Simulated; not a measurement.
# F6Rb2PbCr, PBE +U: a self-consistent calculation at fixed positions

Program: an electronic-structure code (development build), plane waves with its own PAW datasets. The cell is a slab in vacuum. It was generated, and needn't be a real material.

## Input

Lengths are in Å, energies in eV and positions fractional. Keys for the starting density, mixing and convergence are left out.

```yaml
crystal:
  lattice:
    - [6.13788, 0.0, 0.0]
    - [3.302585, -5.208938, 0.0]
    - [0.0, 0.0, 21.12209755]
  atoms:
    - { symbol: F, position: [0.948453, 0.42307, 0.52233748] }
    - { symbol: F, position: [0.254518, 0.238144, 0.41955126] }
    - { symbol: F, position: [0.287952, 0.787838, 0.42365884] }
    - { symbol: F, position: [0.966068, 0.039014, 0.52161161] }
    - { symbol: F, position: [0.474701, 0.965477, 0.53077473] }
    - { symbol: F, position: [0.83506, 0.267217, 0.40242216] }
    - { symbol: Rb, position: [0.449869, 0.491326, 0.53685175] }
    - { symbol: Rb, position: [0.819324, 0.813275, 0.40410063] }
    - { symbol: Pb, position: [0.782663, 0.793989, 0.59757785] }
    - { symbol: Cr, position: [0.09611, 0.127146, 0.46265763], spin: 3.0 }
kpoints:
  mp_grid: { grid: [4, 4, 1], shift: [0.0, 0.5, 0.0] }
magnetization:
  spin_polarized: true
scf:
  occupations: { method: fermi_dirac }
hamiltonian:
  pseudopotentials: { kind: paw }
  xc: pbe
  hubbard:
    projectors: all-electron-ortho-atomic
    sites: [{ species: Cr, l: d, u: 2.36, j: 0.44 }]
efield:
  axis: 3
  dipole_correction: true
basis:
  ecutwfc: 420
```

## Result

- Free energy: -26673.3943 eV per cell, -2667.3394 eV per atom (its zero depends on the PAW datasets)
- Energy extrapolated to zero smearing: -26673.3575 eV per cell
- Valence electrons: 88
- k-points at the start of the run: 8
- Spin: collinear
- Total spin moment of the cell: about 4.0 μB

Electrons near each atom are the smooth valence density's integral over a sphere (radii in Å: F 0.96, Rb 1.40, Pb 1.40, Cr 1.40). The spheres may overlap, only waves up to 11 Å⁻¹ are summed, and the values aren't ionic charges. The spin moments are the program's own, from other spheres that don't overlap.

| Atom | Electrons | Spin moment, μB |
|---|---|---|
| F 1 | 6.70 | 0.02 |
| F 2 | 6.78 | 0.06 |
| F 3 | 6.69 | 0.01 |
| F 4 | 6.80 | 0.06 |
| F 5 | 6.69 | 0.02 |
| F 6 | 6.70 | 0.02 |
| Rb 7 | 7.45 | 0.01 |
| Rb 8 | 7.44 | 0.00 |
| Pb 9 | 11.90 | 0.06 |
| Cr 10 | 14.99 | 2.12 |

Eigenvalues of the Hubbard occupation matrices (spin up; spin down):

- Cr 10 3d: 0.23 0.28 0.96 0.97 0.98; 0.09 0.12 0.13 0.18 0.24

Long-wave Fourier components of the smooth valence density, as its integral over the cell times exp(-iG·r), in electrons:

| h k l | d, Å | Re | Im |
|---|---|---|---|
| 0 0 1 | 21.122 | -79.2 | -5.71 |
| 0 0 2 | 10.561 | 56.4 | 9.56 |
| 0 0 3 | 7.041 | -27.9 | -10.0 |
| 1 1 0 | 5.391 | -5.44 | -14.0 |
| 0 0 4 | 5.280 | 3.05 | 6.57 |
| 1 1 1 | 5.223 | -2.20 | 8.68 |
| 1 1 -1 | 5.223 | 9.74 | 19.9 |
| 0 1 0 | 5.209 | 15.3 | -2.14 |
| 1 0 0 | 5.184 | 16.1 | 2.99 |
| 0 1 1 | 5.057 | -22.1 | 1.27 |
| 0 1 -1 | 5.057 | -5.90 | 5.98 |
| 1 0 1 | 5.034 | -21.7 | -5.20 |
| 1 0 -1 | 5.034 | -7.66 | 3.84 |
| 1 1 2 | 4.802 | 10.7 | -5.72 |

This state isn't known to be the ground state.
